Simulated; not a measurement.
# IrLuBa2O6, PBE +U with spin-orbit coupling: a self-consistent calculation at fixed positions

Program: an electronic-structure code (development build), plane waves with its own PAW datasets. The cell is a known structure type with other elements put in, at an estimated volume. It was generated, and needn't be a real material.

## Input

Lengths are in Å, energies in eV and positions fractional. Keys for the starting density, mixing and convergence are left out.

```yaml
crystal:
  lattice:
    - [0.0, 4.12404588, 4.12404588]
    - [4.12404588, 0.0, 4.12404588]
    - [4.12404588, 4.12404588, 0.0]
  atoms:
    - { symbol: Ir, position: [0.0, 0.0, 0.0] }
    - { symbol: Lu, position: [0.5, 0.5, 0.5] }
    - { symbol: Ba, position: [0.25, 0.25, 0.25] }
    - { symbol: Ba, position: [0.75, 0.75, 0.75] }
    - { symbol: O, position: [0.766728361, 0.233271639, 0.233271639] }
    - { symbol: O, position: [0.233271639, 0.766728361, 0.766728361] }
    - { symbol: O, position: [0.233271639, 0.766728361, 0.233271639] }
    - { symbol: O, position: [0.766728361, 0.233271639, 0.766728361] }
    - { symbol: O, position: [0.233271639, 0.233271639, 0.766728361] }
    - { symbol: O, position: [0.766728361, 0.766728361, 0.233271639] }
kpoints:
  mp_grid: { grid: [4, 4, 4], shift: [0.0, 0.0, 0.0] }
magnetization:
  noncollinear: true
  spin_orbit: true
scf:
  occupations: { method: fermi_dirac, width: 0.0311 }
hamiltonian:
  pseudopotentials: { kind: paw_fr }
  xc: pbe
  hubbard:
    projectors: all-electron-ortho-atomic
    sites: [{ species: Ir, l: d, u: 4.28, j: 0.7 }]
basis:
  ecutwfc: 420
```

## Result

- Free energy: -42035.9011 eV per cell, -4203.5901 eV per atom (its zero depends on the PAW datasets)
- Energy extrapolated to zero smearing: -42035.9010 eV per cell
- Valence electrons: 98
- k-points at the start of the run: 8
- Spin: spinor wavefunctions, with every site's spin moment under 0.01 μB

Electrons near each atom are the smooth valence density's integral over a sphere (radii in Å: Ir 1.40, Lu 1.40, Ba 1.40, O 0.95). The spheres may overlap, only waves up to 11 Å⁻¹ are summed, and the values aren't ionic charges.

| Atom | Electrons |
|---|---|
| Ir 1 | 16.99 |
| Lu 2 | 23.22 |
| Ba 3 | 7.39 |
| Ba 4 | 7.39 |
| O 5 | 5.74 |
| O 6 | 5.74 |
| O 7 | 5.74 |
| O 8 | 5.74 |
| O 9 | 5.74 |
| O 10 | 5.74 |

Eigenvalues of the Hubbard occupation matrices (spin and orbital together):

- Ir 1 5d: 0.47 0.47 0.47 0.47 0.48 0.48 0.98 0.98 0.98 0.98

Long-wave Fourier components of the smooth valence density, as its integral over the cell times exp(-iG·r), in electrons:

| h k l | d, Å | Re | Im |
|---|---|---|---|
| 0 0 1 | 4.762 | -4.32 | 0.00 |
| 0 1 0 | 4.762 | -4.32 | 0.00 |
| 1 0 0 | 4.762 | -4.32 | 0.00 |
| 1 1 1 | 4.762 | -4.32 | 0.00 |
| 0 1 1 | 4.124 | 32.1 | 0.00 |
| 1 0 1 | 4.124 | 32.1 | 0.00 |
| 1 1 0 | 4.124 | 32.1 | 0.00 |
| 0 1 -1 | 2.916 | 24.3 | 0.00 |
| 1 0 -1 | 2.916 | 24.3 | 0.00 |
| 1 1 2 | 2.916 | 24.3 | 0.00 |
| 1 2 1 | 2.916 | 24.3 | 0.00 |
| 1 -1 0 | 2.916 | 24.3 | 0.00 |
| 2 1 1 | 2.916 | 24.3 | 0.00 |
| 0 1 2 | 2.487 | -8.11 | 0.00 |

A later search on this cell and these settings reached a state 2.8 meV per atom lower, so the state above isn't the ground state.
